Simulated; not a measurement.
# In2Ag4Ce2, PBE: a self-consistent calculation at fixed positions

Program: an electronic-structure code (development build), plane waves with its own PAW datasets. The cell is strained, with displaced atoms. It was generated, and needn't be a real material.

## Input

Lengths are in Å, energies in eV and positions fractional. Keys for the starting density, mixing and convergence are left out.

```yaml
crystal:
  lattice:
    - [-3.436409, 6.971561, 3.488573]
    - [3.457905, 0.018204, 3.47366]
    - [3.461527, 3.491048, 0.014583]
  atoms:
    - { symbol: In, position: [0.234124, 0.726615, 0.489719] }
    - { symbol: In, position: [0.761203, 0.212818, 0.494974] }
    - { symbol: Ag, position: [0.132957, 0.359529, 0.244535] }
    - { symbol: Ag, position: [0.638917, 0.964261, 0.225859] }
    - { symbol: Ag, position: [0.388003, 0.104817, 0.750385] }
    - { symbol: Ag, position: [0.851154, 0.668743, 0.751874] }
    - { symbol: Ce, position: [0.003772, 0.015195, 0.004226] }
    - { symbol: Ce, position: [0.475932, 0.518001, 0.990641] }
kpoints:
  mp_grid: { grid: [3, 4, 5], shift: [0.5, 0.5, 0.0] }
magnetization:
  spin_polarized: false
scf:
  occupations: { method: fermi_dirac }
  lower_state_search: "off"
hamiltonian:
  pseudopotentials: { kind: paw }
  xc: pbe
basis:
  ecutwfc: 420
```

## Result

- Free energy: -54710.0044 eV per cell, -6838.7505 eV per atom (its zero depends on the PAW datasets)
- Energy extrapolated to zero smearing: -54709.7887 eV per cell
- Valence electrons: 126
- k-points at the start of the run: 30
- Spin: not polarised

Electrons near each atom are the smooth valence density's integral over a sphere (radii in Å: In 1.40, Ag 1.40, Ce 1.40). The spheres may overlap, only waves up to 11 Å⁻¹ are summed, and the values aren't ionic charges.

| Atom | Electrons |
|---|---|
| In 1 | 11.55 |
| In 2 | 11.64 |
| Ag 3 | 18.27 |
| Ag 4 | 18.21 |
| Ag 5 | 18.23 |
| Ag 6 | 18.23 |
| Ce 7 | 9.42 |
| Ce 8 | 9.47 |

Long-wave Fourier components of the smooth valence density, as its integral over the cell times exp(-iG·r), in electrons:

| h k l | d, Å | Re | Im |
|---|---|---|---|
| 1 0 0 | 8.012 | -0.37 | 1.47 |
| 1 0 1 | 4.194 | -5.00 | -3.58 |
| 0 1 1 | 4.180 | -11.1 | -0.78 |
| 0 1 0 | 4.178 | 10.6 | -4.11 |
| 1 1 1 | 4.023 | -0.15 | -6.73 |
| 2 0 0 | 4.006 | -11.3 | 0.61 |
| 0 0 1 | 4.000 | -2.22 | -0.51 |
| 1 -1 0 | 3.995 | -6.58 | 5.34 |
| 2 0 1 | 3.484 | -27.1 | 2.49 |
| 1 1 0 | 3.470 | -24.6 | 11.8 |
| 1 -1 -1 | 3.454 | -25.3 | -6.91 |
| 2 1 1 | 3.202 | -5.55 | 4.75 |
| 2 -1 0 | 3.175 | 9.55 | 2.77 |
| 1 0 -1 | 3.174 | -0.12 | 3.54 |

This state isn't known to be the ground state.
